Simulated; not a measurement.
# PrNi2Si2, a composed functional: a self-consistent calculation at fixed positions

Program: an electronic-structure code (development build), plane waves with its own PAW datasets. The cell matches entry 1537830 of the Crystallography Open Database, at 0.964 times its volume per atom.

## Input

Lengths are in Å, energies in eV and positions fractional. Keys for the starting density, mixing and convergence are left out.

```yaml
crystal:
  lattice:
    - [-1.99716902, 1.99716902, 4.75161238]
    - [1.99716902, -1.99716902, 4.75161238]
    - [1.99716902, 1.99716902, -4.75161238]
  atoms:
    - { symbol: Pr, position: [0.0, 0.0, 0.0] }
    - { symbol: Ni, position: [0.75, 0.25, 0.5] }
    - { symbol: Ni, position: [0.25, 0.75, 0.5] }
    - { symbol: Si, position: [0.371, 0.371, 0.0] }
    - { symbol: Si, position: [0.629, 0.629, 0.0] }
kpoints:
  mp_grid: { grid: [5, 5, 6], shift: [0.0, 0.0, 0.5] }
magnetization:
  spin_polarized: false
scf:
  occupations: { method: fermi_dirac, width: 0.0139 }
  lower_state_search: "off"
hamiltonian:
  pseudopotentials: { kind: paw }
  xc: { exchange: { b88: 0.75, slater: 0.25 }, correlation: lyp }
basis:
  ecutwfc: 420
```

## Result

- Free energy: -19789.0533 eV per cell, -3957.8107 eV per atom (its zero depends on the PAW datasets)
- Energy extrapolated to zero smearing: -19789.0510 eV per cell
- Valence electrons: 57
- k-points at the start of the run: 45
- Spin: not polarised

Electrons near each atom are the smooth valence density's integral over a sphere (radii in Å: Pr 1.40, Ni 1.38, Si 1.40). The spheres may overlap, only waves up to 11 Å⁻¹ are summed, and the values aren't ionic charges.

| Atom | Electrons |
|---|---|
| Pr 1 | 10.51 |
| Ni 2 | 18.02 |
| Ni 3 | 18.02 |
| Si 4 | 3.77 |
| Si 5 | 3.77 |

Long-wave Fourier components of the smooth valence density, as its integral over the cell times exp(-iG·r), in electrons:

| h k l | d, Å | Re | Im |
|---|---|---|---|
| 1 1 -1 | 4.752 | -23.2 | 0.00 |
| 0 1 -1 | 3.682 | 4.77 | 0.00 |
| 0 1 0 | 3.682 | 4.77 | 0.00 |
| 1 0 0 | 3.682 | 4.77 | 0.00 |
| 1 0 -1 | 3.682 | 4.77 | 0.00 |
| 0 0 1 | 2.824 | -19.6 | 0.00 |
| 1 -1 0 | 2.824 | -19.6 | 0.00 |
| 1 2 -2 | 2.482 | 4.86 | 0.00 |
| 1 2 -1 | 2.482 | 4.86 | 0.00 |
| 2 1 -1 | 2.482 | 4.86 | 0.00 |
| 2 1 -2 | 2.482 | 4.86 | 0.00 |
| 0 2 -1 | 2.428 | 28.0 | 0.00 |
| 1 1 0 | 2.428 | 28.0 | 0.00 |
| 1 1 -2 | 2.428 | 28.0 | 0.00 |

This state isn't known to be the ground state.
